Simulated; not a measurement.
# Ru3LuB2FeCl2, PBE +U: a self-consistent calculation at fixed positions

Program: an electronic-structure code (development build), plane waves with its own PAW datasets. The cell is a stack of two films. It was generated, and needn't be a real material.

## Input

Lengths are in Å, energies in eV and positions fractional. Keys for the starting density, mixing and convergence are left out.

```yaml
crystal:
  lattice:
    - [5.630381, -0.071063, -0.010056]
    - [-0.548598, 3.189811, -0.010302]
    - [-0.014783, -0.029616, 8.326124]
  atoms:
    - { symbol: Ru, position: [0.299604, 0.177283, 0.168624] }
    - { symbol: Ru, position: [0.786422, 0.163648, 0.153385] }
    - { symbol: Ru, position: [0.540608, 0.186129, 0.410811] }
    - { symbol: Lu, position: [0.031851, 0.722787, 0.399296] }
    - { symbol: B, position: [0.039321, 0.714321, 0.081452] }
    - { symbol: B, position: [0.542315, 0.694675, 0.233352] }
    - { symbol: Fe, position: [0.371388, 0.102489, 0.636652] }
    - { symbol: Cl, position: [0.072923, 0.984141, 0.871032] }
    - { symbol: Cl, position: [0.560801, 0.73408, 0.808088] }
kpoints:
  mp_grid: { grid: [3, 6, 2], shift: [0.5, 0.0, 0.5] }
magnetization:
  spin_polarized: false
scf:
  occupations: { method: fermi_dirac }
hamiltonian:
  pseudopotentials: { kind: paw }
  xc: pbe
  hubbard:
    projectors: all-electron-ortho-atomic
    sites:
      - { species: Fe, l: d, u_eff: 3.43 }
      - { species: Ru, l: d, u_eff: 1.61 }
basis:
  ecutwfc: 420
```

## Result

- Free energy: -39309.6419 eV per cell, -4367.7380 eV per atom (its zero depends on the PAW datasets)
- Energy extrapolated to zero smearing: -39309.5520 eV per cell
- Valence electrons: 109
- k-points at the start of the run: 18
- Spin: not polarised

Electrons near each atom are the smooth valence density's integral over a sphere (radii in Å: Ru 1.40, Lu 1.40, B 1.15, Fe 1.40, Cl 1.28). The spheres may overlap, only waves up to 11 Å⁻¹ are summed, and the values aren't ionic charges.

| Atom | Electrons |
|---|---|
| Ru 1 | 15.60 |
| Ru 2 | 15.49 |
| Ru 3 | 15.65 |
| Lu 4 | 22.98 |
| B 5 | 3.00 |
| B 6 | 3.27 |
| Fe 7 | 15.91 |
| Cl 8 | 6.26 |
| Cl 9 | 6.23 |

Eigenvalues of the Hubbard occupation matrices (for one spin):

- Ru 1 4d: 0.59 0.64 0.72 0.82 0.87
- Ru 2 4d: 0.60 0.65 0.72 0.82 0.87
- Ru 3 4d: 0.66 0.70 0.72 0.74 0.86
- Fe 7 3d: 0.27 0.45 0.84 0.92 0.94

Long-wave Fourier components of the smooth valence density, as its integral over the cell times exp(-iG·r), in electrons:

| h k l | d, Å | Re | Im |
|---|---|---|---|
| 0 0 1 | 8.326 | -16.4 | -28.9 |
| 1 0 0 | 5.537 | -3.03 | -11.3 |
| 1 0 -1 | 4.621 | -3.45 | 18.8 |
| 1 0 1 | 4.600 | 9.47 | -4.76 |
| 0 0 2 | 4.163 | -6.29 | 1.35 |
| 1 0 -2 | 3.335 | 13.6 | -15.5 |
| 1 0 2 | 3.320 | 1.55 | 17.9 |
| 0 1 0 | 3.183 | 22.6 | -9.79 |
| 1 -1 0 | 3.006 | -8.74 | -33.8 |
| 0 1 -1 | 2.980 | 5.41 | -9.24 |
| 0 1 1 | 2.966 | -5.45 | -6.25 |
| 1 -1 1 | 2.831 | 5.87 | 33.4 |
| 1 -1 -1 | 2.823 | 17.9 | 17.3 |
| 0 0 3 | 2.775 | -7.61 | -19.7 |

This state isn't known to be the ground state.
